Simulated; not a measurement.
# PbPd3, PBE0: a self-consistent calculation at fixed positions

Program: an electronic-structure code (development build), plane waves with its own PAW datasets. The cell matches entry 1538795 of the Crystallography Open Database, at 0.986 times its volume per atom.

## Input

Lengths are in Å, energies in eV and positions fractional. Keys for the starting density, mixing and convergence are left out.

```yaml
crystal:
  lattice:
    - [3.99519057, 0.0, 0.0]
    - [0.0, 3.99519057, 0.0]
    - [0.0, 0.0, 3.99519057]
  atoms:
    - { symbol: Pb, position: [0.0, 0.0, 0.0], spin: 0.0 }
    - { symbol: Pd, position: [0.0, 0.5, 0.5], spin: 1.0 }
    - { symbol: Pd, position: [0.5, 0.0, 0.5], spin: -1.0 }
    - { symbol: Pd, position: [0.5, 0.5, 0.0], spin: 1.0 }
kpoints:
  mp_grid: { grid: [3, 3, 3], shift: [0, 0, 0] }
magnetization:
  spin_polarized: true
scf:
  occupations: { method: fermi_dirac }
hamiltonian:
  pseudopotentials: { kind: paw }
  xc: pbe0
basis:
  ecutwfc: 420
```

## Result

The hybrid ran on the mesh above. Its free energy and density were then corrected to a 5×5×5 mesh, by adding the change that a PBE run showed between the two meshes.

- Free energy: -32832.7032 eV per cell, -8208.1758 eV per atom (its zero depends on the PAW datasets)
- Valence electrons: 68
- k-points at the start of the run: 6
- Spin: collinear
- Total spin moment of the cell: about 0.1 μB

Electrons near each atom are the smooth valence density's integral over a sphere (radii in Å: Pb 1.40, Pd 1.40). The spheres may overlap, only waves up to 11 Å⁻¹ are summed, and the values aren't ionic charges. The spin moments are the program's own, from other spheres that don't overlap.

| Atom | Electrons | Spin moment, μB |
|---|---|---|
| Pb 1 | 12.17 | 0.02 |
| Pd 2 | 17.47 | 0.00 |
| Pd 3 | 17.47 | 0.00 |
| Pd 4 | 17.47 | 0.00 |

Long-wave Fourier components of the smooth valence density, as its integral over the cell times exp(-iG·r), in electrons:

| h k l | d, Å | Re | Im |
|---|---|---|---|
| 0 0 1 | 3.995 | -4.54 | 0.00 |
| 0 1 0 | 3.995 | -4.54 | 0.00 |
| 1 0 0 | 3.995 | -4.54 | 0.00 |
| 0 1 1 | 2.825 | -4.11 | 0.00 |
| 0 1 -1 | 2.825 | -4.11 | 0.00 |
| 1 0 1 | 2.825 | -4.12 | 0.00 |
| 1 0 -1 | 2.825 | -4.12 | 0.00 |
| 1 1 0 | 2.825 | -4.11 | 0.00 |
| 1 -1 0 | 2.825 | -4.11 | 0.00 |
| 1 1 1 | 2.307 | 32.4 | 0.00 |
| 1 1 -1 | 2.307 | 32.4 | 0.00 |
| 1 -1 1 | 2.307 | 32.4 | 0.00 |
| 1 -1 -1 | 2.307 | 32.4 | 0.00 |
| 0 0 2 | 1.998 | 26.5 | 0.00 |

This state isn't known to be the ground state.
